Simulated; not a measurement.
# Pt4Gd4, BLYP: a self-consistent calculation at fixed positions

Program: an electronic-structure code (development build), plane waves with its own PAW datasets. The cell is a slab in vacuum. It was generated, and needn't be a real material.

## Input

Lengths are in Å, energies in eV and positions fractional. Keys for the starting density, mixing and convergence are left out.

```yaml
crystal:
  lattice:
    - [4.999805, 0.0, 0.0]
    - [-0.027004, -3.501921, 0.0]
    - [0.0, 0.0, 24.53697529]
  atoms:
    - { symbol: Pt, position: [0.290254, 0.472502, 0.34860564] }
    - { symbol: Pt, position: [0.772156, 0.498311, 0.44856472] }
    - { symbol: Pt, position: [0.246955, 0.544716, 0.54877479] }
    - { symbol: Pt, position: [0.742503, 0.549305, 0.64678046] }
    - { symbol: Gd, position: [0.760996, 0.02053, 0.34641597], spin: 7.0 }
    - { symbol: Gd, position: [0.251168, 0.012957, 0.45048782], spin: 7.0 }
    - { symbol: Gd, position: [0.763414, 0.035389, 0.55060788], spin: 7.0 }
    - { symbol: Gd, position: [0.250423, 0.016388, 0.65358403], spin: 7.0 }
kpoints:
  mp_grid: { grid: [4, 5, 1], shift: [0.5, 0.5, 0.0] }
magnetization:
  spin_polarized: true
scf:
  occupations: { method: fermi_dirac }
hamiltonian:
  pseudopotentials: { kind: paw }
  xc: blyp
efield:
  axis: 3
  dipole_correction: true
  amplitude: -0.048
basis:
  ecutwfc: 420
```

## Result

- Free energy: -87618.5966 eV per cell, -10952.3246 eV per atom (its zero depends on the PAW datasets)
- Energy extrapolated to zero smearing: -87618.4583 eV per cell
- Valence electrons: 144
- k-points at the start of the run: 10
- Spin: collinear
- Total spin moment of the cell: about 28.1 μB

Electrons near each atom are the smooth valence density's integral over a sphere (radii in Å: Pt 1.40, Gd 1.40). The spheres may overlap, only waves up to 11 Å⁻¹ are summed, and the values aren't ionic charges. The spin moments are the program's own, from other spheres that don't overlap.

| Atom | Electrons | Spin moment, μB |
|---|---|---|
| Pt 1 | 16.93 | -0.01 |
| Pt 2 | 17.02 | 0.00 |
| Pt 3 | 17.02 | 0.00 |
| Pt 4 | 16.96 | -0.01 |
| Gd 5 | 15.74 | 6.86 |
| Gd 6 | 15.81 | 6.89 |
| Gd 7 | 15.82 | 6.89 |
| Gd 8 | 15.72 | 6.87 |

Long-wave Fourier components of the smooth valence density, as the integral over the cell of the density times exp(-iG·r), in electrons:

| h k l | d, Å | Re | Im |
|---|---|---|---|
| 0 0 1 | 24.537 | -109 | -0.47 |
| 0 0 2 | 12.268 | 33.6 | -0.03 |
| 0 0 3 | 8.179 | 24.6 | 1.08 |
| 0 0 4 | 6.134 | -30.1 | -1.32 |
| 1 0 0 | 5.000 | -0.07 | 0.24 |
| 0 0 5 | 4.907 | -2.02 | 0.07 |
| 1 0 1 | 4.899 | -1.46 | 1.19 |
| 1 0 -1 | 4.899 | -0.97 | -1.81 |
| 1 0 2 | 4.630 | 4.57 | -1.45 |
| 1 0 -2 | 4.630 | 3.00 | 1.69 |
| 1 0 3 | 4.266 | -6.14 | 0.99 |
| 1 0 -3 | 4.266 | -3.88 | 0.78 |
| 0 0 6 | 4.090 | 27.7 | 1.60 |
| 1 0 4 | 3.876 | 3.67 | -0.82 |

This state isn't known to be the ground state.
